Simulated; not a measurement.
# PdI, RPBE with spin-orbit coupling: a self-consistent calculation at fixed positions

Program: an electronic-structure code (development build), plane waves with its own PAW datasets. The cell is a known structure type with other elements put in, at an estimated volume. It was generated, and needn't be a real material.

## Input

Lengths are in Å, energies in eV and positions fractional. Keys for the starting density, mixing and convergence are left out.

```yaml
crystal:
  lattice:
    - [0.0, 3.001431, 3.001431]
    - [3.001431, 0.0, 3.001431]
    - [3.001431, 3.001431, 0.0]
  atoms:
    - { symbol: Pd, position: [0.0, 0.0, 0.0] }
    - { symbol: I, position: [0.5, 0.5, 0.5] }
kpoints:
  mp_grid: { grid: [5, 5, 5], shift: [0.0, 0.0, 0.0] }
magnetization:
  noncollinear: true
  spin_orbit: true
scf:
  occupations: { method: fermi_dirac, width: 0.0817 }
hamiltonian:
  pseudopotentials: { kind: paw_fr }
  xc: rpbe
basis:
  ecutwfc: 420
```

## Result

- Free energy: -14507.6215 eV per cell, -7253.8107 eV per atom (its zero depends on the PAW datasets)
- Energy extrapolated to zero smearing: -14507.6077 eV per cell
- Valence electrons: 35
- k-points at the start of the run: 10
- Spin: spinor wavefunctions, with every site's spin moment under 0.01 μB

Electrons near each atom are the smooth valence density's integral over a sphere (radii in Å: Pd 1.40, I 1.40). The spheres may overlap, only waves up to 11 Å⁻¹ are summed, and the values aren't ionic charges.

| Atom | Electrons |
|---|---|
| Pd 1 | 17.01 |
| I 2 | 15.00 |

Long-wave Fourier components of the smooth valence density, as its integral over the cell times exp(-iG·r), in electrons:

| h k l | d, Å | Re | Im |
|---|---|---|---|
| 0 0 1 | 3.466 | 1.63 | 0.00 |
| 0 1 0 | 3.466 | 1.63 | 0.00 |
| 1 0 0 | 3.466 | 1.63 | 0.00 |
| 1 1 1 | 3.466 | 1.63 | 0.00 |
| 0 1 1 | 3.001 | 21.7 | 0.00 |
| 1 0 1 | 3.001 | 21.7 | 0.00 |
| 1 1 0 | 3.001 | 21.7 | 0.00 |
| 0 1 -1 | 2.122 | 15.1 | 0.00 |
| 1 0 -1 | 2.122 | 15.1 | 0.00 |
| 1 1 2 | 2.122 | 15.1 | 0.00 |
| 1 2 1 | 2.122 | 15.1 | 0.00 |
| 1 -1 0 | 2.122 | 15.1 | 0.00 |
| 2 1 1 | 2.122 | 15.1 | 0.00 |
| 0 1 2 | 1.810 | 0.70 | 0.00 |

This state isn't known to be the ground state.
